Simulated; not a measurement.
# Ti2O2, PBE +U: a self-consistent calculation at fixed positions

Program: an electronic-structure code (development build), plane waves with its own PAW datasets. The cell is a known structure type with other elements put in, at an estimated volume. It was generated, and needn't be a real material.

## Input

Lengths are in Å, energies in eV and positions fractional. Keys for the starting density, mixing and convergence are left out.

```yaml
crystal:
  lattice:
    - [4.46308537, 2.23154268, 2.23154268]
    - [2.23154268, 4.46308537, 2.23154268]
    - [2.23154268, 2.23154268, 4.46308537]
  atoms:
    - { symbol: Ti, position: [0.0, 0.0, 0.0], spin: 2.0 }
    - { symbol: Ti, position: [0.5, 0.5, 0.5], spin: 2.0 }
    - { symbol: O, position: [0.25, 0.25, 0.25] }
    - { symbol: O, position: [0.75, 0.75, 0.75] }
kpoints:
  mp_grid: { grid: [7, 7, 7], shift: [0.5, 0.5, 0.5] }
magnetization:
  spin_polarized: true
scf:
  occupations: { method: fermi_dirac, width: 0.0538 }
hamiltonian:
  pseudopotentials: { kind: paw }
  xc: pbe
  hubbard:
    projectors: all-electron-ortho-atomic
    sites: [{ species: Ti, l: d, u_eff: 6.53 }]
basis:
  ecutwfc: 420
```

## Result

- Free energy: -6131.5049 eV per cell, -1532.8762 eV per atom (its zero depends on the PAW datasets)
- Energy extrapolated to zero smearing: -6131.5049 eV per cell
- Valence electrons: 36
- k-points at the start of the run: 172 (the crystal's symmetry wasn't imposed)
- Spin: collinear
- Total spin moment of the cell: about 0.0 μB

Electrons near each atom are the smooth valence density's integral over a sphere (radii in Å: Ti 1.40, O 0.95). The spheres may overlap, only waves up to 11 Å⁻¹ are summed, and the values aren't ionic charges. The spin moments are the program's own, from other spheres that don't overlap.

| Atom | Electrons | Spin moment, μB |
|---|---|---|
| Ti 1 | 11.01 | 1.42 |
| Ti 2 | 11.01 | -1.42 |
| O 3 | 5.78 | 0.00 |
| O 4 | 5.78 | 0.00 |

Long-wave Fourier components of the smooth valence density, as its integral over the cell times exp(-iG·r), in electrons:

| h k l | d, Å | Re | Im |
|---|---|---|---|
| 0 1 1 | 2.577 | 4.83 | 0.00 |
| 1 0 1 | 2.577 | 5.01 | 0.00 |
| 1 1 0 | 2.577 | 4.83 | 0.00 |
| 2 2 2 | 2.577 | 4.83 | 0.00 |
| 1 2 1 | 2.232 | 18.3 | 0.00 |
| 1 1 2 | 2.232 | 18.3 | 0.00 |
| 2 1 1 | 2.232 | 18.3 | 0.00 |
| 0 1 -1 | 1.578 | 11.0 | 0.00 |
| 1 -1 0 | 1.578 | 11.0 | 0.00 |
| 1 0 -1 | 1.578 | 10.5 | 0.00 |
| 2 3 3 | 1.578 | 10.5 | 0.00 |
| 3 3 2 | 1.578 | 10.5 | 0.00 |
| 3 2 3 | 1.578 | 11.0 | 0.00 |
| 0 2 0 | 1.346 | 1.99 | 0.00 |

This state isn't known to be the ground state.
